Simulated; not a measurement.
# Cu4As2, a composed functional +U: a self-consistent calculation at fixed positions

Program: an electronic-structure code (development build), plane waves with its own PAW datasets. The cell is a known structure type with other elements put in, at an estimated volume. It was generated, and needn't be a real material.

## Input

Lengths are in Å, energies in eV and positions fractional. Keys for the starting density, mixing and convergence are left out.

```yaml
crystal:
  lattice:
    - [3.852528, 0.0, 0.0]
    - [0.0, 3.852528, 0.0]
    - [0.0, 0.0, 5.878193]
  atoms:
    - { symbol: Cu, position: [0.0, 0.0, 0.0] }
    - { symbol: Cu, position: [0.5, 0.5, 0.0] }
    - { symbol: Cu, position: [0.0, 0.5, 0.27] }
    - { symbol: Cu, position: [0.5, 0.0, 0.73] }
    - { symbol: As, position: [0.0, 0.5, 0.7] }
    - { symbol: As, position: [0.5, 0.0, 0.3] }
kpoints:
  mp_grid: { grid: [5, 5, 3], shift: [0.0, 0.0, 0.0] }
magnetization:
  spin_polarized: false
scf:
  occupations: { method: fermi_dirac }
  lower_state_search: "off"
hamiltonian:
  pseudopotentials: { kind: paw }
  xc: { exchange: r2scan, correlation: pbesol }
  hubbard:
    projectors: all-electron-ortho-atomic
    sites: [{ species: Cu, l: d, u_eff: 6.19 }]
basis:
  ecutwfc: 500
```

## Result

- Free energy: -36281.5158 eV per cell, -6046.9193 eV per atom (its zero depends on the PAW datasets)
- Energy extrapolated to zero smearing: -36281.4881 eV per cell
- Valence electrons: 106
- k-points at the start of the run: 12
- Spin: not polarised

Electrons near each atom are the smooth valence density's integral over a sphere (radii in Å: Cu 1.40, As 1.40). The spheres may overlap, only waves up to 11 Å⁻¹ are summed, and the values aren't ionic charges.

| Atom | Electrons |
|---|---|
| Cu 1 | 18.86 |
| Cu 2 | 18.86 |
| Cu 3 | 18.71 |
| Cu 4 | 18.71 |
| As 5 | 14.06 |
| As 6 | 14.06 |

Eigenvalues of the Hubbard occupation matrices (for one spin):

- Cu 1 3d: 0.97 0.97 0.99 0.99 0.99
- Cu 2 3d: 0.97 0.97 0.99 0.99 0.99
- Cu 3 3d: 0.97 0.98 0.99 0.99 0.99
- Cu 4 3d: 0.97 0.98 0.99 0.99 0.99

Long-wave Fourier components of the smooth valence density, as its integral over the cell times exp(-iG·r), in electrons:

| h k l | d, Å | Re | Im |
|---|---|---|---|
| 0 0 1 | 5.878 | 22.5 | 0.00 |
| 0 1 1 | 3.222 | 0.00 | 9.97 |
| 0 1 -1 | 3.222 | 0.00 | -9.97 |
| 1 0 1 | 3.222 | 0.00 | -9.97 |
| 1 0 -1 | 3.222 | 0.00 | 9.97 |
| 0 0 2 | 2.939 | -15.1 | 0.00 |
| 1 1 0 | 2.724 | -18.7 | 0.00 |
| 1 -1 0 | 2.724 | -18.7 | 0.00 |
| 1 1 1 | 2.472 | 35.2 | 0.00 |
| 1 1 -1 | 2.472 | 35.2 | 0.00 |
| 1 -1 1 | 2.472 | 35.2 | 0.00 |
| 1 -1 -1 | 2.472 | 35.2 | 0.00 |
| 0 1 2 | 2.337 | 0.00 | 3.38 |
| 0 1 -2 | 2.337 | 0.00 | -3.38 |

This state isn't known to be the ground state.
